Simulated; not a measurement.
# As4Pa2, a composed functional: a self-consistent calculation at fixed positions

Program: an electronic-structure code (development build), plane waves with its own PAW datasets. The cell is strained, with displaced atoms. It was generated, and needn't be a real material.

## Input

Lengths are in Å, energies in eV and positions fractional. Keys for the starting density, mixing and convergence are left out.

```yaml
crystal:
  lattice:
    - [4.016486, -0.008088, 0.010227]
    - [-0.008088, 4.053395, -0.030332]
    - [0.020947, -0.062124, 8.2554]
  atoms:
    - { symbol: As, position: [0.994412, 0.538367, 0.327113] }
    - { symbol: As, position: [0.491594, 0.976439, 0.659851] }
    - { symbol: As, position: [0.017333, 0.008109, 0.027864] }
    - { symbol: As, position: [0.500038, 0.464926, 0.989887] }
    - { symbol: Pa, position: [0.972781, 0.476203, 0.727297] }
    - { symbol: Pa, position: [0.514483, 0.963177, 0.266428] }
kpoints:
  mp_grid: { grid: [5, 5, 2], shift: [0.5, 0.5, 0.0] }
magnetization:
  spin_polarized: false
scf:
  occupations: { method: fermi_dirac, width: 0.0135 }
  lower_state_search: "off"
hamiltonian:
  pseudopotentials: { kind: paw }
  xc: { exchange: { slater: 0.82, rpbe: 0.18 }, correlation: pbe }
basis:
  ecutwfc: 420
```

## Result

- Free energy: -45563.8567 eV per cell, -7593.9761 eV per atom (its zero depends on the PAW datasets)
- Energy extrapolated to zero smearing: -45563.8545 eV per cell
- Valence electrons: 86
- k-points at the start of the run: 26
- Spin: not polarised

Electrons near each atom are the smooth valence density's integral over a sphere (radii in Å: As 1.40, Pa 1.40). The spheres may overlap, only waves up to 11 Å⁻¹ are summed, and the values aren't ionic charges.

| Atom | Electrons |
|---|---|
| As 1 | 14.24 |
| As 2 | 14.17 |
| As 3 | 14.12 |
| As 4 | 14.08 |
| Pa 5 | 9.65 |
| Pa 6 | 9.78 |

Long-wave Fourier components of the smooth valence density, as its integral over the cell times exp(-iG·r), in electrons:

| h k l | d, Å | Re | Im |
|---|---|---|---|
| 0 0 1 | 8.255 | 11.1 | -2.20 |
| 0 0 2 | 4.127 | -3.08 | -4.11 |
| 0 1 0 | 4.053 | 0.41 | 2.05 |
| 1 0 0 | 4.016 | -0.18 | 0.41 |
| 0 1 -1 | 3.660 | -3.98 | -9.43 |
| 1 0 1 | 3.619 | 0.48 | -11.1 |
| 0 1 1 | 3.617 | 2.91 | -0.82 |
| 1 0 -1 | 3.604 | 0.18 | 8.63 |
| 0 1 -2 | 2.914 | 1.89 | 14.4 |
| 1 0 2 | 2.886 | -2.84 | 8.34 |
| 1 0 -2 | 2.871 | -0.82 | -12.5 |
| 0 1 2 | 2.870 | 0.05 | -24.0 |
| 1 -1 0 | 2.858 | -7.94 | -3.18 |
| 1 1 0 | 2.847 | -7.97 | -1.28 |

This state isn't known to be the ground state.
